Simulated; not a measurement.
# AuAgCs2Cl6, r2SCAN: a self-consistent calculation at fixed positions

Program: an electronic-structure code (development build), plane waves with its own PAW datasets. The cell is a known structure type with other elements put in, at an estimated volume. It was generated, and needn't be a real material.

## Input

Lengths are in Å, energies in eV and positions fractional. Keys for the starting density, mixing and convergence are left out.

```yaml
crystal:
  lattice:
    - [0.0, 5.312224, 5.312224]
    - [5.312224, 0.0, 5.312224]
    - [5.312224, 5.312224, 0.0]
  atoms:
    - { symbol: Au, position: [0.0, 0.0, 0.0] }
    - { symbol: Ag, position: [0.5, 0.5, 0.5] }
    - { symbol: Cs, position: [0.75, 0.75, 0.75] }
    - { symbol: Cs, position: [0.25, 0.25, 0.25] }
    - { symbol: Cl, position: [0.7522, 0.7522, 0.2478] }
    - { symbol: Cl, position: [0.2478, 0.2478, 0.7522] }
    - { symbol: Cl, position: [0.2478, 0.7522, 0.7522] }
    - { symbol: Cl, position: [0.7522, 0.2478, 0.2478] }
    - { symbol: Cl, position: [0.7522, 0.2478, 0.7522] }
    - { symbol: Cl, position: [0.2478, 0.7522, 0.2478] }
kpoints:
  mp_grid: { grid: [3, 3, 3], shift: [0.0, 0.0, 0.0] }
magnetization:
  spin_polarized: false
scf:
  occupations: { method: fermi_dirac, width: 0.0676 }
  lower_state_search: "off"
hamiltonian:
  pseudopotentials: { kind: paw }
  xc: r2scan
basis:
  ecutwfc: 500
```

## Result

- Free energy: -38652.8866 eV per cell, -3865.2887 eV per atom (its zero depends on the PAW datasets)
- Energy extrapolated to zero smearing: -38652.8421 eV per cell
- Valence electrons: 98
- k-points at the start of the run: 4
- Spin: not polarised

Electrons near each atom are the smooth valence density's integral over a sphere (radii in Å: Au 1.40, Ag 1.40, Cs 1.40, Cl 1.28). The spheres may overlap, only waves up to 11 Å⁻¹ are summed, and the values aren't ionic charges.

| Atom | Electrons |
|---|---|
| Au 1 | 17.54 |
| Ag 2 | 17.81 |
| Cs 3 | 6.67 |
| Cs 4 | 6.67 |
| Cl 5 | 6.16 |
| Cl 6 | 6.16 |
| Cl 7 | 6.16 |
| Cl 8 | 6.16 |
| Cl 9 | 6.16 |
| Cl 10 | 6.16 |

Long-wave Fourier components of the smooth valence density, as the integral over the cell of the density times exp(-iG·r), in electrons:

| h k l | d, Å | Re | Im |
|---|---|---|---|
| 0 1 0 | 6.134 | 0.18 | 0.00 |
| 1 0 0 | 6.134 | 0.18 | 0.00 |
| 1 1 1 | 6.134 | 0.18 | 0.00 |
| 0 0 1 | 6.134 | 0.18 | 0.00 |
| 0 1 1 | 5.312 | 31.5 | 0.00 |
| 1 0 1 | 5.312 | 31.5 | 0.00 |
| 1 1 0 | 5.312 | 31.5 | 0.00 |
| 1 -1 0 | 3.756 | 27.5 | 0.00 |
| 0 1 -1 | 3.756 | 27.5 | 0.00 |
| 1 0 -1 | 3.756 | 27.5 | 0.00 |
| 1 2 1 | 3.756 | 27.5 | 0.00 |
| 2 1 1 | 3.756 | 27.5 | 0.00 |
| 1 1 2 | 3.756 | 27.5 | 0.00 |
| 0 2 1 | 3.203 | -0.98 | 0.00 |

This state isn't known to be the ground state.
